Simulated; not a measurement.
# PrGe2Mn2, r2SCAN: a self-consistent calculation at fixed positions

Program: an electronic-structure code (development build), plane waves with its own PAW datasets. The cell is a known structure type with other elements put in, at an estimated volume. It was generated, and needn't be a real material.

## Input

Lengths are in Å, energies in eV and positions fractional. Keys for the starting density, mixing and convergence are left out.

```yaml
crystal:
  lattice:
    - [0.0, 4.22425106, 0.0]
    - [4.22425106, 0.0, 0.0]
    - [2.11212553, 2.11212553, -4.96296632]
  atoms:
    - { symbol: Pr, position: [0.0, 0.0, 0.0], spin: 2.0 }
    - { symbol: Ge, position: [0.375, 0.375, 0.25] }
    - { symbol: Ge, position: [0.625, 0.625, 0.75] }
    - { symbol: Mn, position: [0.75, 0.25, 0.5], spin: 4.5 }
    - { symbol: Mn, position: [0.25, 0.75, 0.5], spin: 4.5 }
kpoints:
  mp_grid: { grid: [5, 5, 4], shift: [0.5, 0.5, 0.5] }
magnetization:
  spin_polarized: true
scf:
  occupations: { method: fermi_dirac }
hamiltonian:
  pseudopotentials: { kind: paw }
  xc: r2scan
basis:
  ecutwfc: 500
```

## Result

- Free energy: -23365.3967 eV per cell, -4673.0793 eV per atom (its zero depends on the PAW datasets)
- Energy extrapolated to zero smearing: -23365.3303 eV per cell
- Valence electrons: 71
- k-points at the start of the run: 50 (the crystal's symmetry wasn't imposed)
- Spin: collinear
- Total spin moment of the cell: about 2.4 μB

Electrons near each atom are the smooth valence density's integral over a sphere (radii in Å: Pr 1.40, Ge 1.40, Mn 1.40). The spheres may overlap, only waves up to 11 Å⁻¹ are summed, and the values aren't ionic charges. The spin moments are the program's own, from other spheres that don't overlap.

| Atom | Electrons | Spin moment, μB |
|---|---|---|
| Pr 1 | 10.48 | 2.22 |
| Ge 2 | 13.46 | -0.01 |
| Ge 3 | 13.46 | -0.01 |
| Mn 4 | 14.61 | 3.38 |
| Mn 5 | 14.62 | -3.36 |

Long-wave Fourier components of the smooth valence density, as its integral over the cell times exp(-iG·r), in electrons:

| h k l | d, Å | Re | Im |
|---|---|---|---|
| 0 0 1 | 4.963 | -16.6 | 0.00 |
| 0 1 0 | 3.887 | -8.03 | 0.01 |
| 0 1 1 | 3.887 | -8.03 | -0.01 |
| 1 0 0 | 3.887 | -8.03 | -0.01 |
| 1 0 1 | 3.887 | -8.03 | 0.01 |
| 1 1 1 | 2.987 | 4.23 | 0.00 |
| 1 -1 0 | 2.987 | 4.23 | 0.00 |
| 0 1 2 | 2.605 | 17.1 | -0.01 |
| 0 1 -1 | 2.605 | 17.1 | 0.01 |
| 1 0 2 | 2.605 | 17.1 | 0.01 |
| 1 0 -1 | 2.605 | 17.1 | -0.01 |
| 1 1 0 | 2.559 | 23.0 | 0.00 |
| 1 1 2 | 2.559 | 23.0 | 0.00 |
| 1 -1 1 | 2.559 | 23.0 | 0.00 |

This state isn't known to be the ground state. An open f shell has many self-consistent states, and a run often ends in a higher one.
